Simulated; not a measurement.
# LaKO2, r2SCAN: a self-consistent calculation at fixed positions

Program: an electronic-structure code (development build), plane waves with its own PAW datasets. The cell is a crystal's, with a point defect. It was generated, and needn't be a real material.

## Input

Lengths are in Å, energies in eV and positions fractional. Keys for the starting density, mixing and convergence are left out.

```yaml
crystal:
  lattice:
    - [3.662049, 6.1e-05, -0.000676]
    - [-1.830972, 3.170404, 0.000329]
    - [-1.832146, 1.056764, 6.171905]
  atoms:
    - { symbol: La, position: [0.024092, 0.959232, 0.974677] }
    - { symbol: K, position: [0.488358, 0.489218, 0.48777] }
    - { symbol: O, position: [0.272498, 0.712444, 0.736422] }
    - { symbol: O, position: [0.770038, 0.267462, 0.256971] }
kpoints:
  mp_grid: { grid: [6, 6, 3], shift: [0.0, 0.0, 0.0] }
magnetization:
  spin_polarized: false
scf:
  occupations: { method: tetrahedron }
  lower_state_search: "off"
hamiltonian:
  pseudopotentials: { kind: paw }
  xc: r2scan
basis:
  ecutwfc: 500
```

## Result

- Free energy: -8948.8604 eV per cell, -2237.2151 eV per atom (its zero depends on the PAW datasets)
- Valence electrons: 32
- k-points at the start of the run: 56
- Spin: not polarised

Electrons near each atom are the smooth valence density's integral over a sphere (radii in Å: La 1.40, K 1.40, O 0.95). The spheres may overlap, only waves up to 11 Å⁻¹ are summed, and the values aren't ionic charges.

| Atom | Electrons |
|---|---|
| La 1 | 8.14 |
| K 2 | 8.00 |
| O 3 | 5.62 |
| O 4 | 5.58 |

Long-wave Fourier components of the smooth valence density, as the integral over the cell of the density times exp(-iG·r), in electrons:

| h k l | d, Å | Re | Im |
|---|---|---|---|
| 0 0 1 | 6.172 | -0.27 | 0.65 |
| 1 -1 -1 | 3.126 | 0.59 | -2.42 |
| 1 0 0 | 3.126 | -1.12 | -1.02 |
| 0 1 0 | 3.125 | -2.78 | 0.63 |
| 0 0 2 | 3.086 | -0.13 | 1.73 |
| 1 0 -1 | 3.000 | -0.16 | 0.16 |
| 1 -1 0 | 3.000 | -0.09 | 0.18 |
| 0 1 1 | 2.999 | -0.22 | 1.61 |
| 1 -1 -2 | 2.616 | 14.4 | -4.61 |
| 1 0 1 | 2.616 | 15.8 | -0.26 |
| 0 1 -1 | 2.616 | 15.8 | 0.61 |
| 1 0 -2 | 2.409 | -0.74 | -1.01 |
| 0 1 2 | 2.408 | 0.43 | 0.76 |
| 1 -1 1 | 2.408 | -2.41 | -0.80 |

This state isn't known to be the ground state.
